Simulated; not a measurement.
# Pd4Dy4, RPBE: a self-consistent calculation at fixed positions

Program: an electronic-structure code (development build), plane waves with its own PAW datasets. The cell is a known structure type with other elements put in, at an estimated volume. It was generated, and needn't be a real material.

## Input

Lengths are in Å, energies in eV and positions fractional. Keys for the starting density, mixing and convergence are left out.

```yaml
crystal:
  lattice:
    - [7.31028853, 0.0, 0.0]
    - [0.0, 4.72737561, 0.0]
    - [0.0, 0.0, 5.88376421]
  atoms:
    - { symbol: Pd, position: [0.0447, 0.25, 0.651] }
    - { symbol: Pd, position: [0.4553, 0.75, 0.151] }
    - { symbol: Pd, position: [0.5447, 0.25, 0.849] }
    - { symbol: Pd, position: [0.9553, 0.75, 0.349] }
    - { symbol: Dy, position: [0.1795, 0.25, 0.1413] }
    - { symbol: Dy, position: [0.3205, 0.75, 0.6413] }
    - { symbol: Dy, position: [0.6795, 0.25, 0.3587] }
    - { symbol: Dy, position: [0.8205, 0.75, 0.8587] }
kpoints:
  mp_grid: { grid: [3, 4, 3], shift: [0.0, 0.0, 0.0] }
magnetization:
  spin_polarized: false
scf:
  occupations: { method: fermi_dirac, width: 0.0163 }
  lower_state_search: "off"
hamiltonian:
  pseudopotentials: { kind: paw }
  xc: rpbe
basis:
  ecutwfc: 420
```

## Result

- Free energy: -70379.0512 eV per cell, -8797.3814 eV per atom (its zero depends on the PAW datasets)
- Energy extrapolated to zero smearing: -70378.9728 eV per cell
- Valence electrons: 152
- k-points at the start of the run: 12
- Spin: not polarised

Electrons near each atom are the smooth valence density's integral over a sphere (radii in Å: Pd 1.40, Dy 1.40). The spheres may overlap, only waves up to 11 Å⁻¹ are summed, and the values aren't ionic charges.

| Atom | Electrons |
|---|---|
| Pd 1 | 17.23 |
| Pd 2 | 17.23 |
| Pd 3 | 17.23 |
| Pd 4 | 17.23 |
| Dy 5 | 17.81 |
| Dy 6 | 17.81 |
| Dy 7 | 17.81 |
| Dy 8 | 17.81 |

Long-wave Fourier components of the smooth valence density, as the integral over the cell of the density times exp(-iG·r), in electrons:

| h k l | d, Å | Re | Im |
|---|---|---|---|
| 1 0 1 | 4.584 | -16.1 | 0.00 |
| 1 0 -1 | 4.584 | -16.1 | 0.00 |
| 0 1 1 | 3.685 | -0.80 | 0.00 |
| 0 1 -1 | 3.685 | 0.80 | 0.00 |
| 2 0 0 | 3.655 | 9.01 | 0.00 |
| 1 1 1 | 3.291 | -22.7 | 0.00 |
| 1 1 -1 | 3.291 | -22.7 | 0.00 |
| 1 -1 1 | 3.291 | 22.7 | 0.00 |
| 1 -1 -1 | 3.291 | 22.7 | 0.00 |
| 2 0 1 | 3.105 | -10.4 | 0.00 |
| 2 0 -1 | 3.105 | 10.4 | 0.00 |
| 0 0 2 | 2.942 | -25.1 | 0.00 |
| 2 1 0 | 2.892 | -62.4 | 0.00 |
| 2 -1 0 | 2.892 | 62.4 | 0.00 |

A later search on this cell and these settings reached a state 6.7 meV per atom lower, so the state above isn't the ground state. Spin polarisation was switched off, and a magnetic state may lie much lower.
